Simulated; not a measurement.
# Lu6Au2, RPBE: a self-consistent calculation at fixed positions

Program: an electronic-structure code (development build), plane waves with its own PAW datasets. The cell is a known structure type with other elements put in, then strained and with its atoms displaced. It was generated, and needn't be a real material.

## Input

Lengths are in Å, energies in eV and positions fractional. Keys for the starting density, mixing and convergence are left out.

```yaml
crystal:
  lattice:
    - [5.119912, -0.007619, 0.007478]
    - [-2.566554, 4.447857, -0.024039]
    - [0.013634, -0.042738, 9.326806]
  atoms:
    - { symbol: Lu, position: [0.347931, 0.687248, 0.577429] }
    - { symbol: Lu, position: [0.648735, 0.289488, 0.102675] }
    - { symbol: Lu, position: [0.335666, 0.690481, 0.90966] }
    - { symbol: Lu, position: [0.627052, 0.24886, 0.406853] }
    - { symbol: Au, position: [0.98997, 0.960785, 0.249496] }
    - { symbol: Au, position: [0.997817, 0.003651, 0.764831] }
    - { symbol: Lu, position: [0.31422, 0.624458, 0.231472] }
    - { symbol: Lu, position: [0.685443, 0.352925, 0.7698] }
kpoints:
  mp_grid: { grid: [4, 4, 2], shift: [0.5, 0.5, 0.5] }
magnetization:
  spin_polarized: false
scf:
  occupations: { method: methfessel_paxton, width: 0.0145 }
  lower_state_search: "off"
hamiltonian:
  pseudopotentials: { kind: paw }
  xc: rpbe
basis:
  ecutwfc: 420
```

## Result

- Free energy: -114794.3883 eV per cell, -14349.2985 eV per atom (its zero depends on the PAW datasets)
- Energy extrapolated to zero smearing: -114794.3883 eV per cell
- Valence electrons: 188
- k-points at the start of the run: 16
- Spin: not polarised

Electrons near each atom are the smooth valence density's integral over a sphere (radii in Å: Lu 1.40, Au 1.40). The spheres may overlap, only waves up to 11 Å⁻¹ are summed, and the values aren't ionic charges.

| Atom | Electrons |
|---|---|
| Lu 1 | 22.86 |
| Lu 2 | 23.00 |
| Lu 3 | 22.95 |
| Lu 4 | 22.94 |
| Au 5 | 17.82 |
| Au 6 | 17.81 |
| Lu 7 | 23.04 |
| Lu 8 | 22.96 |

Long-wave Fourier components of the smooth valence density, as its integral over the cell times exp(-iG·r), in electrons:

| h k l | d, Å | Re | Im |
|---|---|---|---|
| 0 0 1 | 9.326 | 5.69 | -3.65 |
| 0 0 2 | 4.663 | -36.8 | 3.94 |
| 0 1 0 | 4.444 | -17.3 | -0.93 |
| 1 -1 0 | 4.442 | -39.1 | 2.54 |
| 1 0 0 | 4.431 | -34.7 | -2.02 |
| 0 1 -1 | 4.026 | 2.37 | 2.29 |
| 1 -1 1 | 4.021 | -0.58 | -0.65 |
| 1 0 -1 | 4.005 | 4.50 | -2.86 |
| 1 -1 -1 | 3.999 | 1.13 | -4.07 |
| 1 0 1 | 3.999 | 1.85 | 4.89 |
| 0 1 1 | 3.998 | -12.6 | -1.91 |
| 0 1 -2 | 3.232 | -14.0 | -3.21 |
| 1 -1 2 | 3.228 | -22.1 | 5.04 |
| 1 0 -2 | 3.215 | -24.3 | -7.58 |

This state isn't known to be the ground state.
